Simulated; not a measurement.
# LaGe2, PBE: a self-consistent calculation at fixed positions

Program: an electronic-structure code (development build), plane waves with its own PAW datasets. The cell is a known structure type with other elements put in, at an estimated volume. It was generated, and needn't be a real material.

## Input

Lengths are in Å, energies in eV and positions fractional. Keys for the starting density, mixing and convergence are left out.

```yaml
crystal:
  lattice:
    - [2.011093, 3.483315, 0.0]
    - [-2.011093, 3.483315, 0.0]
    - [0.0, 0.0, 4.494633]
  atoms:
    - { symbol: La, position: [0.0, 0.0, 0.0] }
    - { symbol: Ge, position: [0.3333, 0.3334, 0.5] }
    - { symbol: Ge, position: [0.6666, 0.6667, 0.5] }
kpoints:
  mp_grid: { grid: [5, 5, 4], shift: [0.0, 0.0, 0.5] }
magnetization:
  spin_polarized: false
scf:
  occupations: { method: cold, width: 0.2353 }
  lower_state_search: "off"
hamiltonian:
  pseudopotentials: { kind: paw }
  xc: pbe
basis:
  ecutwfc: 420
```

## Result

- Free energy: -14841.3546 eV per cell, -4947.1182 eV per atom (its zero depends on the PAW datasets)
- Energy extrapolated to zero smearing: -14841.3533 eV per cell
- Valence electrons: 39
- k-points at the start of the run: 18
- Spin: not polarised

Electrons near each atom are the smooth valence density's integral over a sphere (radii in Å: La 1.40, Ge 1.40). The spheres may overlap, only waves up to 11 Å⁻¹ are summed, and the values aren't ionic charges.

| Atom | Electrons |
|---|---|
| La 1 | 8.33 |
| Ge 2 | 13.39 |
| Ge 3 | 13.39 |

Long-wave Fourier components of the smooth valence density, as its integral over the cell times exp(-iG·r), in electrons:

| h k l | d, Å | Re | Im |
|---|---|---|---|
| 0 0 1 | 4.495 | -16.5 | 0.00 |
| 0 1 0 | 3.483 | -5.49 | 0.00 |
| 1 0 0 | 3.483 | -5.49 | 0.00 |
| 1 1 0 | 3.483 | -5.48 | 0.00 |
| 0 1 1 | 2.753 | 12.6 | 0.00 |
| 0 1 -1 | 2.753 | 12.6 | 0.00 |
| 1 0 1 | 2.753 | 12.6 | 0.00 |
| 1 0 -1 | 2.753 | 12.6 | 0.00 |
| 1 1 1 | 2.753 | 12.6 | 0.00 |
| 1 1 -1 | 2.753 | 12.6 | 0.00 |
| 0 0 2 | 2.247 | 17.9 | 0.00 |
| 1 -1 0 | 2.011 | 16.1 | 0.01 |
| 1 2 0 | 2.011 | 16.1 | 0.00 |
| 2 1 0 | 2.011 | 16.1 | 0.00 |

This state isn't known to be the ground state.
